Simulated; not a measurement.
# Mo2Zn2O8, a composed functional: a self-consistent calculation at fixed positions

Program: an electronic-structure code (development build), plane waves with its own PAW datasets. The cell is strained, with displaced atoms. It was generated, and needn't be a real material.

## Input

Lengths are in Å, energies in eV and positions fractional. Keys for the starting density, mixing and convergence are left out.

```yaml
crystal:
  lattice:
    - [4.80159, 0.011541, 0.11436]
    - [0.014096, 5.937555, -0.103754]
    - [0.092011, -0.088593, 4.855508]
  atoms:
    - { symbol: Mo, position: [0.006793, 0.802063, 0.235653] }
    - { symbol: Mo, position: [0.002403, 0.191022, 0.739822] }
    - { symbol: Zn, position: [0.49668, 0.687075, 0.747656] }
    - { symbol: Zn, position: [0.491506, 0.307911, 0.238197] }
    - { symbol: O, position: [0.247646, 0.626419, 0.393393] }
    - { symbol: O, position: [0.753583, 0.620355, 0.104485] }
    - { symbol: O, position: [0.752315, 0.375004, 0.597652] }
    - { symbol: O, position: [0.242475, 0.371313, 0.90274] }
    - { symbol: O, position: [0.774107, 0.885842, 0.590504] }
    - { symbol: O, position: [0.210545, 0.888902, 0.942225] }
    - { symbol: O, position: [0.203998, 0.110509, 0.434225] }
    - { symbol: O, position: [0.762984, 0.106136, 0.073039] }
kpoints:
  mp_grid: { grid: [4, 3, 4], shift: [0.0, 0.5, 0.0] }
magnetization:
  spin_polarized: false
scf:
  occupations: { method: cold, width: 0.0116 }
  lower_state_search: "off"
hamiltonian:
  pseudopotentials: { kind: paw }
  xc:
    exchange: { pbe: { weight: 1.0, kappa: 1.095, mu: 0.1894 } }
    correlation: lda
basis:
  ecutwfc: 420
```

## Result

- Free energy: -21243.7889 eV per cell, -1770.3157 eV per atom (its zero depends on the PAW datasets)
- Energy extrapolated to zero smearing: -21243.7889 eV per cell
- Valence electrons: 100
- k-points at the start of the run: 26
- Spin: not polarised

Electrons near each atom are the smooth valence density's integral over a sphere (radii in Å: Mo 1.40, Zn 1.40, O 0.95). The spheres may overlap, only waves up to 11 Å⁻¹ are summed, and the values aren't ionic charges.

| Atom | Electrons |
|---|---|
| Mo 1 | 13.93 |
| Mo 2 | 13.86 |
| Zn 3 | 11.39 |
| Zn 4 | 11.45 |
| O 5 | 5.77 |
| O 6 | 5.77 |
| O 7 | 5.73 |
| O 8 | 5.78 |
| O 9 | 5.71 |
| O 10 | 5.83 |
| O 11 | 5.83 |
| O 12 | 5.72 |

Long-wave Fourier components of the smooth valence density, as the integral over the cell of the density times exp(-iG·r), in electrons:

| h k l | d, Å | Re | Im |
|---|---|---|---|
| 0 1 0 | 5.935 | 1.47 | 0.10 |
| 0 0 1 | 4.850 | 1.31 | -0.12 |
| 1 0 0 | 4.798 | 5.52 | -0.88 |
| 0 1 -1 | 3.823 | -2.50 | 0.16 |
| 1 1 0 | 3.742 | 15.4 | 0.45 |
| 1 -1 0 | 3.721 | 15.5 | -0.07 |
| 0 1 1 | 3.691 | 2.69 | 1.29 |
| 1 0 1 | 3.487 | -1.82 | -0.06 |
| 1 0 -1 | 3.340 | 0.64 | -0.33 |
| 1 -1 1 | 3.035 | -29.5 | -0.93 |
| 1 1 1 | 2.978 | 28.0 | 2.75 |
| 0 2 0 | 2.967 | -20.4 | -0.78 |
| 1 1 -1 | 2.947 | -28.3 | 2.99 |
| 1 -1 -1 | 2.876 | 28.1 | -3.41 |

This state isn't known to be the ground state.
